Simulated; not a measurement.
# Cr2Pb4, PBE with spin-orbit coupling: a self-consistent calculation at fixed positions

Program: an electronic-structure code (development build), plane waves with its own PAW datasets. The cell is strained, with displaced atoms. It was generated, and needn't be a real material.

## Input

Lengths are in Å, energies in eV and positions fractional. Keys for the starting density, mixing and convergence are left out.

```yaml
crystal:
  lattice:
    - [-0.013425, 5.442289, -0.053635]
    - [6.841924, -2.737701, -0.115519]
    - [3.091078, 0.053972, -6.408445]
  atoms:
    - { symbol: Cr, position: [0.824296, 0.651533, 0.64178] }
    - { symbol: Cr, position: [0.220349, 0.348102, 0.343246] }
    - { symbol: Pb, position: [0.148882, 0.28897, 0.878549] }
    - { symbol: Pb, position: [0.874718, 0.707508, 0.114243] }
    - { symbol: Pb, position: [0.546119, 0.078304, 0.739145] }
    - { symbol: Pb, position: [0.523519, 0.956757, 0.241177] }
kpoints:
  mp_grid: { grid: [4, 3, 3], shift: [0.5, 0.5, 0.5] }
magnetization:
  noncollinear: true
  spin_orbit: true
scf:
  occupations: { method: fermi_dirac, width: 0.0253 }
hamiltonian:
  pseudopotentials: { kind: paw_fr }
  xc: pbe
basis:
  ecutwfc: 420
```

## Result

- Free energy: -54524.4528 eV per cell, -9087.4088 eV per atom (its zero depends on the PAW datasets)
- Energy extrapolated to zero smearing: -54524.4174 eV per cell
- Valence electrons: 84
- k-points at the start of the run: 18
- Spin: spinor wavefunctions, with every site's spin moment under 0.01 μB

Electrons near each atom are the smooth valence density's integral over a sphere (radii in Å: Cr 1.40, Pb 1.40). The spheres may overlap, only waves up to 11 Å⁻¹ are summed, and the values aren't ionic charges.

| Atom | Electrons |
|---|---|
| Cr 1 | 12.55 |
| Cr 2 | 12.55 |
| Pb 3 | 11.92 |
| Pb 4 | 11.91 |
| Pb 5 | 11.91 |
| Pb 6 | 11.90 |

Long-wave Fourier components of the smooth valence density, as its integral over the cell times exp(-iG·r), in electrons:

| h k l | d, Å | Re | Im |
|---|---|---|---|
| 0 0 1 | 6.342 | 2.56 | -0.31 |
| 0 1 0 | 6.094 | 1.26 | -2.48 |
| 0 1 1 | 5.941 | 11.6 | -0.42 |
| 1 -1 0 | 4.993 | 5.51 | -0.77 |
| 1 0 0 | 4.945 | 0.47 | 2.57 |
| 1 0 1 | 4.348 | -2.62 | 1.15 |
| 1 -1 -1 | 4.288 | -8.46 | 3.12 |
| 0 1 -1 | 3.646 | -0.93 | 0.38 |
| 1 -1 1 | 3.638 | 9.41 | -0.72 |
| 1 0 -1 | 3.566 | 12.3 | -2.52 |
| 0 1 2 | 3.547 | 19.4 | 2.57 |
| 1 -2 -1 | 3.450 | -7.03 | -0.65 |
| 1 1 1 | 3.449 | 2.70 | 0.71 |
| 0 2 1 | 3.417 | 14.1 | -1.60 |

A later search on this cell and these settings reached a state 1015 meV per atom lower, so the state above isn't the ground state.
